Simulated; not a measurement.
# F6Cr2K2, PBE0: a self-consistent calculation at fixed positions

Program: an electronic-structure code (development build), plane waves with its own PAW datasets. The cell matches entry 4124105 of the Crystallography Open Database, at 1.037 times its volume per atom.

## Input

Lengths are in Å, energies in eV and positions fractional. Keys for the starting density, mixing and convergence are left out.

```yaml
crystal:
  lattice:
    - [-3.063069, 3.063069, 4.059915]
    - [3.063069, -3.063069, 4.059915]
    - [3.063069, 3.063069, -4.059915]
  atoms:
    - { symbol: F, position: [0.75, 0.25, 0.5] }
    - { symbol: F, position: [0.25, 0.75, 0.5] }
    - { symbol: Cr, position: [0.5, 0.0, 0.5] }
    - { symbol: Cr, position: [0.0, 0.5, 0.5] }
    - { symbol: K, position: [0.25, 0.25, 0.0] }
    - { symbol: K, position: [0.75, 0.75, 0.0] }
    - { symbol: F, position: [0.732, 0.232, 0.964] }
    - { symbol: F, position: [0.232, 0.268, 0.5] }
    - { symbol: F, position: [0.268, 0.768, 0.036] }
    - { symbol: F, position: [0.768, 0.732, 0.5] }
kpoints:
  mp_grid: { grid: [2, 2, 3], shift: [0, 0, 0] }
magnetization:
  spin_polarized: false
scf:
  occupations: { method: fermi_dirac }
hamiltonian:
  pseudopotentials: { kind: paw }
  xc: pbe0
basis:
  ecutwfc: 420
```

## Result

The hybrid ran on the mesh above. Its free energy and density were then corrected to a 4×4×4 mesh, by adding the change that a PBE run showed between the two meshes.

- Free energy: -14685.4371 eV per cell, -1468.5437 eV per atom (its zero depends on the PAW datasets)
- Valence electrons: 88
- k-points at the start of the run: 6
- Spin: not polarised

Electrons near each atom are the smooth valence density's integral over a sphere (radii in Å: F 0.96, Cr 1.40, K 1.40). The spheres may overlap, only waves up to 11 Å⁻¹ are summed, and the values aren't ionic charges.

| Atom | Electrons |
|---|---|
| F 1 | 6.76 |
| F 2 | 6.76 |
| Cr 3 | 13.29 |
| Cr 4 | 13.29 |
| K 5 | 7.81 |
| K 6 | 7.81 |
| F 7 | 6.74 |
| F 8 | 6.74 |
| F 9 | 6.74 |
| F 10 | 6.74 |

Long-wave Fourier components of the smooth valence density, as its integral over the cell times exp(-iG·r), in electrons:

| h k l | d, Å | Re | Im |
|---|---|---|---|
| 0 0 1 | 4.332 | -22.2 | 0.00 |
| 1 -1 0 | 4.332 | -22.2 | 0.00 |
| 1 1 -1 | 4.060 | 21.8 | 0.00 |
| 1 -1 1 | 3.063 | 18.5 | 0.00 |
| 1 -1 -1 | 3.063 | 18.5 | 0.00 |
| 0 2 -1 | 2.962 | -17.8 | 0.00 |
| 1 1 0 | 2.962 | -17.8 | 0.00 |
| 1 1 -2 | 2.962 | -17.8 | 0.00 |
| 2 0 -1 | 2.962 | -17.8 | 0.00 |
| 0 1 1 | 2.596 | 4.33 | 0.00 |
| 0 1 -2 | 2.596 | -4.33 | 0.00 |
| 1 0 1 | 2.596 | -4.33 | 0.00 |
| 1 0 -2 | 2.596 | 4.33 | 0.00 |
| 1 -2 0 | 2.596 | -4.33 | 0.00 |

This state isn't known to be the ground state.
